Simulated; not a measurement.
# I2Li2O3H8, r2SCAN: a self-consistent calculation at fixed positions

Program: an electronic-structure code (development build), plane waves with its own PAW datasets. The cell is a crystal's, with a point defect. It was generated, and needn't be a real material.

## Input

Lengths are in Å, energies in eV and positions fractional. Keys for the starting density, mixing and convergence are left out.

```yaml
crystal:
  lattice:
    - [5.494166, 0.040545, 0.16589]
    - [2.737679, 6.28175, 0.054191]
    - [1.342162, 3.053043, 6.330449]
  atoms:
    - { symbol: I, position: [0.235822, 0.126309, 0.233837] }
    - { symbol: I, position: [0.741619, 0.889942, 0.766938] }
    - { symbol: Li, position: [0.308635, 0.393796, 0.486985] }
    - { symbol: Li, position: [0.713987, 0.574731, 0.539452] }
    - { symbol: O, position: [0.982815, 0.704535, 0.31244] }
    - { symbol: O, position: [0.591958, 0.487863, 0.304732] }
    - { symbol: O, position: [0.39605, 0.527811, 0.691255] }
    - { symbol: H, position: [0.963924, 0.713866, 0.15711] }
    - { symbol: H, position: [0.017814, 0.300445, 0.811787] }
    - { symbol: H, position: [0.073012, 0.824837, 0.293772] }
    - { symbol: H, position: [0.93386, 0.167932, 0.721484] }
    - { symbol: H, position: [0.540079, 0.627574, 0.173986] }
    - { symbol: H, position: [0.440754, 0.377615, 0.81603] }
    - { symbol: H, position: [0.691224, 0.378462, 0.265971] }
    - { symbol: H, position: [0.277892, 0.640756, 0.745404] }
kpoints:
  mp_grid: { grid: [4, 3, 3], shift: [0.0, 0.5, 0.5] }
magnetization:
  spin_polarized: false
scf:
  occupations: { method: fermi_dirac, width: 0.0441 }
  lower_state_search: "off"
hamiltonian:
  pseudopotentials: { kind: paw }
  xc: r2scan
basis:
  ecutwfc: 500
```

## Result

- Free energy: -17303.0394 eV per cell, -1153.5360 eV per atom (its zero depends on the PAW datasets)
- Energy extrapolated to zero smearing: -17303.0394 eV per cell
- Valence electrons: 66
- k-points at the start of the run: 19
- Spin: not polarised

Electrons near each atom are the smooth valence density's integral over a sphere (radii in Å: I 1.40, Li 1.40, O 0.95, H 0.66). The spheres may overlap, only waves up to 11 Å⁻¹ are summed, and the values aren't ionic charges.

| Atom | Electrons |
|---|---|
| I 1 | 15.12 |
| I 2 | 15.08 |
| Li 3 | 2.87 |
| Li 4 | 2.94 |
| O 5 | 5.84 |
| O 6 | 6.15 |
| O 7 | 6.04 |
| H 8 | 0.74 |
| H 9 | 0.49 |
| H 10 | 0.82 |
| H 11 | 0.45 |
| H 12 | 1.06 |
| H 13 | 1.04 |
| H 14 | 1.39 |
| H 15 | 1.04 |

Long-wave Fourier components of the smooth valence density, as its integral over the cell times exp(-iG·r), in electrons:

| h k l | d, Å | Re | Im |
|---|---|---|---|
| 0 0 1 | 6.301 | -6.97 | -4.70 |
| 0 1 0 | 5.649 | 2.88 | 4.28 |
| 0 1 1 | 5.565 | -3.56 | 0.29 |
| 1 0 0 | 5.020 | -3.07 | 0.34 |
| 1 1 1 | 4.709 | -22.8 | -0.48 |
| 1 1 0 | 4.656 | -9.27 | 4.29 |
| 1 0 1 | 3.987 | -16.0 | -5.77 |
| 1 0 -1 | 3.868 | 19.8 | 5.74 |
| 0 1 -1 | 3.519 | 18.9 | -3.55 |
| 0 1 2 | 3.458 | -13.9 | -2.89 |
| 1 2 1 | 3.334 | -1.91 | 4.18 |
| 1 1 2 | 3.254 | 1.47 | -3.60 |
| 1 -1 0 | 3.229 | 24.1 | -2.41 |
| 1 1 -1 | 3.202 | 12.0 | -2.98 |

This state isn't known to be the ground state.
